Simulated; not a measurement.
# Hf2Ni, r2SCAN0: a self-consistent calculation at fixed positions

Program: an electronic-structure code (development build), plane waves with its own PAW datasets. The cell is a known structure type with other elements put in, at an estimated volume. It was generated, and needn't be a real material.

## Input

Lengths are in Å, energies in eV and positions fractional. Keys for the starting density, mixing and convergence are left out.

```yaml
crystal:
  lattice:
    - [0.0, 3.088954, 0.0]
    - [3.088954, 0.0, 0.0]
    - [1.544477, 1.544477, -5.547908]
  atoms:
    - { symbol: Hf, position: [0.34, 0.34, 0.32] }
    - { symbol: Hf, position: [0.66, 0.66, 0.68] }
    - { symbol: Ni, position: [0.0, 0.0, 0.0] }
kpoints:
  mp_grid: { grid: [4, 4, 2], shift: [0, 0, 0] }
magnetization:
  spin_polarized: false
scf:
  occupations: { method: fermi_dirac, width: 0.0583 }
hamiltonian:
  pseudopotentials: { kind: paw }
  xc: r2scan0
basis:
  ecutwfc: 500
```

## Result

The hybrid ran on the mesh above. Its free energy and density were then corrected to a 6×6×3 mesh, by adding the change that an r2SCAN run showed between the two meshes.

- Free energy: -37299.9519 eV per cell, -12433.3173 eV per atom (its zero depends on the PAW datasets)
- Valence electrons: 70
- k-points at the start of the run: 14
- Spin: not polarised

Electrons near each atom are the smooth valence density's integral over a sphere (radii in Å: Hf 1.40, Ni 1.38). The spheres may overlap, only waves up to 11 Å⁻¹ are summed, and the values aren't ionic charges.

| Atom | Electrons |
|---|---|
| Hf 1 | 24.04 |
| Hf 2 | 24.04 |
| Ni 3 | 17.79 |

Long-wave Fourier components of the smooth valence density, as the integral over the cell of the density times exp(-iG·r), in electrons:

| h k l | d, Å | Re | Im |
|---|---|---|---|
| 0 0 1 | 5.548 | -2.91 | 0.00 |
| 0 1 0 | 2.976 | -4.79 | 0.00 |
| 1 0 0 | 2.976 | -4.79 | 0.00 |
| 0 1 1 | 2.976 | -4.79 | 0.00 |
| 1 0 1 | 2.976 | -4.79 | 0.00 |
| 0 0 2 | 2.774 | -7.63 | 0.00 |
| 0 1 -1 | 2.371 | 40.6 | 0.00 |
| 1 0 -1 | 2.371 | 40.6 | 0.00 |
| 0 1 2 | 2.371 | 40.6 | 0.00 |
| 1 0 2 | 2.371 | 40.6 | 0.00 |
| 1 1 1 | 2.184 | 37.9 | 0.00 |
| 1 -1 0 | 2.184 | 37.9 | 0.00 |
| 1 1 0 | 2.032 | 0.21 | 0.00 |
| 1 1 2 | 2.032 | 0.19 | 0.00 |

This state isn't known to be the ground state. Spin polarisation was switched off, and a magnetic state may lie much lower.
